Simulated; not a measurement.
# Cs2C2F12, a composed functional: a self-consistent calculation at fixed positions

Program: an electronic-structure code (development build), plane waves with its own PAW datasets. The cell is a known structure type with other elements put in, at an estimated volume. It was generated, and needn't be a real material.

## Input

Lengths are in Å, energies in eV and positions fractional. Keys for the starting density, mixing and convergence are left out.

```yaml
crystal:
  lattice:
    - [3.891613, 5.814477, 0.0]
    - [3.891613, -5.814477, 0.0]
    - [0.0, 0.0, -5.667773]
  atoms:
    - { symbol: Cs, position: [0.25, 0.75, 0.5468] }
    - { symbol: Cs, position: [0.75, 0.25, 0.4532] }
    - { symbol: C, position: [0.5, 0.0, 0.0] }
    - { symbol: C, position: [0.0, 0.5, 0.0] }
    - { symbol: F, position: [0.4294, 0.5706, 0.8541] }
    - { symbol: F, position: [0.0706, 0.9294, 0.8541] }
    - { symbol: F, position: [0.5706, 0.4294, 0.1459] }
    - { symbol: F, position: [0.9294, 0.0706, 0.1459] }
    - { symbol: F, position: [0.6855, 0.9263, 0.7524] }
    - { symbol: F, position: [0.8145, 0.5737, 0.7524] }
    - { symbol: F, position: [0.9263, 0.6855, 0.2476] }
    - { symbol: F, position: [0.5737, 0.8145, 0.2476] }
    - { symbol: F, position: [0.3145, 0.0737, 0.2476] }
    - { symbol: F, position: [0.1855, 0.4263, 0.2476] }
    - { symbol: F, position: [0.0737, 0.3145, 0.7524] }
    - { symbol: F, position: [0.4263, 0.1855, 0.7524] }
kpoints:
  mp_grid: { grid: [3, 3, 3], shift: [0.5, 0.5, 0.5] }
magnetization:
  spin_polarized: false
scf:
  occupations: { method: fermi_dirac, width: 0.0874 }
  lower_state_search: "off"
hamiltonian:
  pseudopotentials: { kind: paw }
  xc: { exchange: { slater: 0.52, rpw86: 0.48 }, correlation: lyp }
basis:
  ecutwfc: 420
```

## Result

- Free energy: -21205.7709 eV per cell, -1325.3607 eV per atom (its zero depends on the PAW datasets)
- Energy extrapolated to zero smearing: -21205.3910 eV per cell
- Valence electrons: 110
- k-points at the start of the run: 8
- Spin: not polarised

Electrons near each atom are the smooth valence density's integral over a sphere (radii in Å: Cs 1.40, C 1.06, F 0.96). The spheres may overlap, only waves up to 11 Å⁻¹ are summed, and the values aren't ionic charges.

| Atom | Electrons |
|---|---|
| Cs 1 | 6.62 |
| Cs 2 | 6.62 |
| C 3 | 2.67 |
| C 4 | 2.67 |
| F 5 | 6.33 |
| F 6 | 6.33 |
| F 7 | 6.33 |
| F 8 | 6.33 |
| F 9 | 6.42 |
| F 10 | 6.42 |
| F 11 | 6.42 |
| F 12 | 6.42 |
| F 13 | 6.42 |
| F 14 | 6.42 |
| F 15 | 6.42 |
| F 16 | 6.42 |

Long-wave Fourier components of the smooth valence density, as its integral over the cell times exp(-iG·r), in electrons:

| h k l | d, Å | Re | Im |
|---|---|---|---|
| 1 -1 0 | 5.814 | 0.81 | 0.00 |
| 0 0 1 | 5.668 | 10.7 | 0.00 |
| 0 1 1 | 4.263 | 0.45 | 0.00 |
| 0 1 -1 | 4.263 | -0.45 | 0.00 |
| 1 0 1 | 4.263 | -0.45 | 0.00 |
| 1 0 -1 | 4.263 | 0.45 | 0.00 |
| 1 -1 1 | 4.059 | 13.4 | 0.00 |
| 1 -1 -1 | 4.059 | 13.4 | 0.00 |
| 1 1 0 | 3.892 | -8.90 | 0.00 |
| 0 2 0 | 3.234 | 9.39 | 0.00 |
| 2 0 0 | 3.234 | 9.39 | 0.00 |
| 1 1 1 | 3.208 | 2.40 | 0.00 |
| 1 1 -1 | 3.208 | 2.40 | 0.00 |
| 1 -2 1 | 2.959 | 3.40 | 0.00 |

This state isn't known to be the ground state.
